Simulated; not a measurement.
# CsP2O8Zr, r2SCAN: a self-consistent calculation at fixed positions

Program: an electronic-structure code (development build), plane waves with its own PAW datasets. The cell is a known structure type with other elements put in, then strained and with its atoms displaced. It was generated, and needn't be a real material.

## Input

Lengths are in Å, energies in eV and positions fractional. Keys for the starting density, mixing and convergence are left out.

```yaml
crystal:
  lattice:
    - [5.45202, -0.113743, 0.01057]
    - [-2.824514, 4.722116, 0.0182]
    - [0.015844, 0.04065, 8.108397]
  atoms:
    - { symbol: Cs, position: [0.996587, 0.005319, 0.997276] }
    - { symbol: P, position: [0.329527, 0.656115, 0.725345] }
    - { symbol: P, position: [0.663994, 0.337217, 0.264348] }
    - { symbol: O, position: [0.320648, 0.662829, 0.927963] }
    - { symbol: O, position: [0.680331, 0.337602, 0.059951] }
    - { symbol: Zr, position: [0.00704, 0.013841, 0.498128] }
    - { symbol: O, position: [0.17815, 0.359803, 0.66349] }
    - { symbol: O, position: [0.658212, 0.815807, 0.662799] }
    - { symbol: O, position: [0.176034, 0.833251, 0.664845] }
    - { symbol: O, position: [0.335623, 0.164226, 0.340569] }
    - { symbol: O, position: [0.823819, 0.664479, 0.334372] }
    - { symbol: O, position: [0.829622, 0.176365, 0.341144] }
kpoints:
  mp_grid: { grid: [4, 4, 3], shift: [0.5, 0.0, 0.5] }
magnetization:
  spin_polarized: false
scf:
  occupations: { method: fermi_dirac, width: 0.0878 }
  lower_state_search: "off"
hamiltonian:
  pseudopotentials: { kind: paw }
  xc: r2scan
basis:
  ecutwfc: 500
```

## Result

- Free energy: -15956.4476 eV per cell, -1329.7040 eV per atom (its zero depends on the PAW datasets)
- Energy extrapolated to zero smearing: -15956.3477 eV per cell
- Valence electrons: 79
- k-points at the start of the run: 24
- Spin: not polarised

Electrons near each atom are the smooth valence density's integral over a sphere (radii in Å: Cs 1.40, P 1.39, O 0.95, Zr 1.40). The spheres may overlap, only waves up to 11 Å⁻¹ are summed, and the values aren't ionic charges.

| Atom | Electrons |
|---|---|
| Cs 1 | 6.70 |
| P 2 | 8.69 |
| P 3 | 7.54 |
| O 4 | 5.64 |
| O 5 | 5.63 |
| Zr 6 | 10.21 |
| O 7 | 6.01 |
| O 8 | 5.87 |
| O 9 | 5.79 |
| O 10 | 5.88 |
| O 11 | 5.82 |
| O 12 | 5.80 |

Long-wave Fourier components of the smooth valence density, as its integral over the cell times exp(-iG·r), in electrons:

| h k l | d, Å | Re | Im |
|---|---|---|---|
| 0 0 1 | 8.108 | -11.4 | 0.53 |
| 1 -1 0 | 4.793 | 9.98 | 0.73 |
| 0 1 0 | 4.662 | 8.90 | -0.28 |
| 1 0 0 | 4.620 | 10.4 | -0.49 |
| 1 -1 -1 | 4.128 | 5.95 | -0.09 |
| 1 -1 1 | 4.123 | -25.9 | -0.83 |
| 0 1 1 | 4.059 | -25.3 | -0.81 |
| 0 0 2 | 4.054 | 0.48 | 0.75 |
| 1 0 1 | 4.029 | 7.77 | 0.38 |
| 0 1 -1 | 4.024 | 6.45 | 1.17 |
| 1 0 -1 | 3.999 | -24.6 | 1.26 |
| 1 -1 -2 | 3.098 | 2.79 | 0.04 |
| 1 -1 2 | 3.093 | 7.61 | 0.31 |
| 0 1 2 | 3.075 | 8.99 | -0.71 |

This state isn't known to be the ground state.
